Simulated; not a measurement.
# OK, PBEsol: a self-consistent calculation at fixed positions

Program: an electronic-structure code (development build), plane waves with its own PAW datasets. The system is an isolated atom, molecule or cluster in a periodic box.

## Input

Lengths are in Å, energies in eV and positions fractional. Keys for the starting density, mixing and convergence are left out.

```yaml
crystal:
  lattice:
    - [11.981702, 0.0, 0.0]
    - [0.0, 10.809356, 0.0]
    - [0.0, 0.0, 15.170783]
  atoms:
    - { symbol: O, position: [0.576158, 0.924349, 0.392787] }
    - { symbol: K, position: [0.466648, 0.88454, 0.612906] }
kpoints:
  mp_grid: { grid: [1, 1, 1], shift: [0.0, 0.0, 0.0] }
magnetization:
  spin_polarized: false
scf:
  occupations: { method: fermi_dirac, width: 0.0255 }
  lower_state_search: "off"
hamiltonian:
  pseudopotentials: { kind: paw }
  xc: pbesol
basis:
  ecutwfc: 420
```

## Result

- Free energy: -2071.3289 eV per cell, -1035.6645 eV per atom (its zero depends on the PAW datasets)
- Energy extrapolated to zero smearing: -2071.2976 eV per cell
- Valence electrons: 15
- k-points at the start of the run: 1
- Spin: not polarised

Electrons near each atom are the smooth valence density's integral over a sphere (radii in Å: O 0.95, K 1.40). The spheres may overlap, only waves up to 11 Å⁻¹ are summed, and the values aren't ionic charges.

| Atom | Electrons |
|---|---|
| O 1 | 5.22 |
| K 2 | 7.75 |

Long-wave Fourier components of the smooth valence density, as its integral over the cell times exp(-iG·r), in electrons:

| h k l | d, Å | Re | Im |
|---|---|---|---|
| 0 0 1 | 15.171 | -11.3 | 1.14 |
| 1 0 0 | 11.982 | -13.6 | 1.35 |
| 0 1 0 | 10.809 | 11.7 | 8.22 |
| 1 0 1 | 9.403 | 13.1 | -2.51 |
| 1 0 -1 | 9.403 | 7.39 | 0.34 |
| 0 1 1 | 8.803 | -10.4 | -5.93 |
| 0 1 -1 | 8.803 | -7.31 | -6.44 |
| 1 1 0 | 8.026 | -10.8 | -6.14 |
| 1 -1 0 | 8.026 | -10.3 | 8.90 |
| 0 0 2 | 7.585 | 2.61 | -1.40 |
| 1 1 1 | 7.094 | 12.2 | 5.50 |
| 1 1 -1 | 7.094 | 4.31 | 3.63 |
| 1 -1 1 | 7.094 | 8.47 | -8.78 |
| 1 -1 -1 | 7.094 | 7.04 | -4.73 |

This state isn't known to be the ground state.
